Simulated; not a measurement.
# MnCl2O6, PBE: a self-consistent calculation at fixed positions

Program: an electronic-structure code (development build), plane waves with its own PAW datasets. The cell is a known structure type with other elements put in, then strained and with its atoms displaced. It was generated, and needn't be a real material.

## Input

Lengths are in Å, energies in eV and positions fractional. Keys for the starting density, mixing and convergence are left out.

```yaml
crystal:
  lattice:
    - [5.301166, 0.045102, 0.050461]
    - [-2.611518, 4.452271, 0.010865]
    - [0.045191, 0.037327, 4.720643]
  atoms:
    - { symbol: Mn, position: [0.006396, 0.037874, 0.942249], spin: 4.5 }
    - { symbol: Cl, position: [0.359777, 0.656534, 0.507901] }
    - { symbol: Cl, position: [0.655194, 0.303393, 0.471916] }
    - { symbol: O, position: [0.355079, 0.038865, 0.232484] }
    - { symbol: O, position: [0.993014, 0.395559, 0.212437] }
    - { symbol: O, position: [0.650311, 0.641346, 0.228657] }
    - { symbol: O, position: [0.007058, 0.631356, 0.730511] }
    - { symbol: O, position: [0.61445, 0.947181, 0.765883] }
    - { symbol: O, position: [0.368946, 0.350949, 0.755968] }
kpoints:
  mp_grid: { grid: [4, 4, 4], shift: [0.0, 0.5, 0.5] }
magnetization:
  spin_polarized: true
scf:
  occupations: { method: fermi_dirac, width: 0.0659 }
hamiltonian:
  pseudopotentials: { kind: paw }
  xc: pbe
basis:
  ecutwfc: 420
```

## Result

- Free energy: -9441.7868 eV per cell, -1049.0874 eV per atom (its zero depends on the PAW datasets)
- Energy extrapolated to zero smearing: -9441.7657 eV per cell
- Valence electrons: 65
- k-points at the start of the run: 32
- Spin: collinear
- Total spin moment of the cell: about 4.6 μB

Electrons near each atom are the smooth valence density's integral over a sphere (radii in Å: Mn 1.40, Cl 1.28, O 0.95). The spheres may overlap, only waves up to 11 Å⁻¹ are summed, and the values aren't ionic charges. The spin moments are the program's own, from other spheres that don't overlap.

| Atom | Electrons | Spin moment, μB |
|---|---|---|
| Mn 1 | 13.98 | 3.49 |
| Cl 2 | 6.11 | 0.06 |
| Cl 3 | 6.10 | 0.06 |
| O 4 | 5.40 | 0.04 |
| O 5 | 5.38 | 0.09 |
| O 6 | 5.37 | 0.06 |
| O 7 | 5.38 | 0.02 |
| O 8 | 5.46 | 0.03 |
| O 9 | 5.48 | 0.01 |

Long-wave Fourier components of the smooth valence density, as its integral over the cell times exp(-iG·r), in electrons:

| h k l | d, Å | Re | Im |
|---|---|---|---|
| 0 0 1 | 4.720 | 4.47 | 3.92 |
| 1 0 0 | 4.594 | 3.19 | -0.54 |
| 1 -1 0 | 4.526 | 5.42 | 1.28 |
| 0 1 0 | 4.474 | 3.57 | -2.44 |
| 1 0 1 | 3.333 | 15.3 | 2.86 |
| 1 -1 1 | 3.280 | 9.28 | 6.36 |
| 0 1 1 | 3.273 | 11.5 | 1.53 |
| 1 -1 -1 | 3.253 | 16.1 | -1.73 |
| 1 0 -1 | 3.253 | 11.8 | -3.24 |
| 0 1 -1 | 3.222 | 13.8 | -6.97 |
| 2 -1 0 | 2.650 | 0.24 | 0.16 |
| 1 1 0 | 2.618 | -0.03 | -2.55 |
| 1 -2 0 | 2.581 | 8.20 | 3.24 |
| 0 0 2 | 2.360 | -10.0 | 3.14 |

This state isn't known to be the ground state.
